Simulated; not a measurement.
# PbTiO3KF3Co, a composed functional: a self-consistent calculation at fixed positions

Program: an electronic-structure code (development build), plane waves with its own PAW datasets. The cell is a stack of two films. It was generated, and needn't be a real material.

## Input

Lengths are in Å, energies in eV and positions fractional. Keys for the starting density, mixing and convergence are left out.

```yaml
crystal:
  lattice:
    - [4.107495, 0.014017, 0.000514]
    - [0.01388, 4.121837, 0.016411]
    - [0.001095, 0.035328, 8.683822]
  atoms:
    - { symbol: Pb, position: [0.144615, 0.759327, 0.105643], spin: 0.0 }
    - { symbol: Ti, position: [0.720545, 0.281236, 0.353528], spin: 1.0 }
    - { symbol: O, position: [0.186453, 0.307762, 0.332085], spin: 0.0 }
    - { symbol: O, position: [0.663422, 0.263372, 0.107174], spin: 0.0 }
    - { symbol: O, position: [0.718787, 0.79818, 0.333356], spin: 0.0 }
    - { symbol: K, position: [0.48548, 0.721695, 0.831999], spin: 0.0 }
    - { symbol: F, position: [0.023176, 0.737675, 0.566826], spin: 0.0 }
    - { symbol: F, position: [0.933718, 0.206493, 0.820468], spin: 0.0 }
    - { symbol: F, position: [0.462946, 0.202081, 0.599428], spin: 0.0 }
    - { symbol: Co, position: [0.997581, 0.263176, 0.576033], spin: 3.0 }
kpoints:
  mp_grid: { grid: [5, 5, 2], shift: [0.5, 0.5, 0.5] }
magnetization:
  spin_polarized: true
scf:
  occupations: { method: fermi_dirac, width: 0.0693 }
hamiltonian:
  pseudopotentials: { kind: paw }
  xc: { exchange: r2scan, correlation: pbesol }
basis:
  ecutwfc: 500
```

## Result

- Free energy: -25271.7693 eV per cell, -2527.1769 eV per atom (its zero depends on the PAW datasets)
- Energy extrapolated to zero smearing: -25271.7677 eV per cell
- Valence electrons: 91
- k-points at the start of the run: 25
- Spin: collinear
- Total spin moment of the cell: about 3.0 μB

Electrons near each atom are the smooth valence density's integral over a sphere (radii in Å: Pb 1.40, Ti 1.40, O 0.95, K 1.40, F 0.96, Co 1.39). The spheres may overlap, only waves up to 11 Å⁻¹ are summed, and the values aren't ionic charges. The spin moments are the program's own, from other spheres that don't overlap.

| Atom | Electrons | Spin moment, μB |
|---|---|---|
| Pb 1 | 11.68 | 0.00 |
| Ti 2 | 11.21 | -0.07 |
| O 3 | 5.66 | 0.14 |
| O 4 | 5.51 | 0.04 |
| O 5 | 5.64 | 0.01 |
| K 6 | 7.87 | 0.00 |
| F 7 | 6.74 | 0.09 |
| F 8 | 6.71 | 0.06 |
| F 9 | 6.76 | 0.07 |
| Co 10 | 16.42 | 2.52 |

Long-wave Fourier components of the smooth valence density, as its integral over the cell times exp(-iG·r), in electrons:

| h k l | d, Å | Re | Im |
|---|---|---|---|
| 0 0 1 | 8.684 | -17.1 | -2.94 |
| 0 0 2 | 4.342 | 2.88 | -8.74 |
| 0 1 0 | 4.122 | -1.04 | -17.6 |
| 1 0 0 | 4.107 | 16.1 | 5.73 |
| 0 1 1 | 3.735 | 4.63 | 21.6 |
| 1 0 1 | 3.713 | -6.17 | -0.93 |
| 1 0 -1 | 3.713 | -15.0 | -8.36 |
| 0 1 -1 | 3.712 | -2.00 | 16.8 |
| 0 1 2 | 3.001 | -1.99 | -3.12 |
| 1 0 2 | 2.984 | -2.91 | -16.5 |
| 1 0 -2 | 2.983 | 20.8 | 7.39 |
| 0 1 -2 | 2.977 | 1.30 | -0.02 |
| 1 1 0 | 2.919 | 9.67 | -4.84 |
| 1 -1 0 | 2.900 | -11.6 | 7.08 |

This state isn't known to be the ground state.
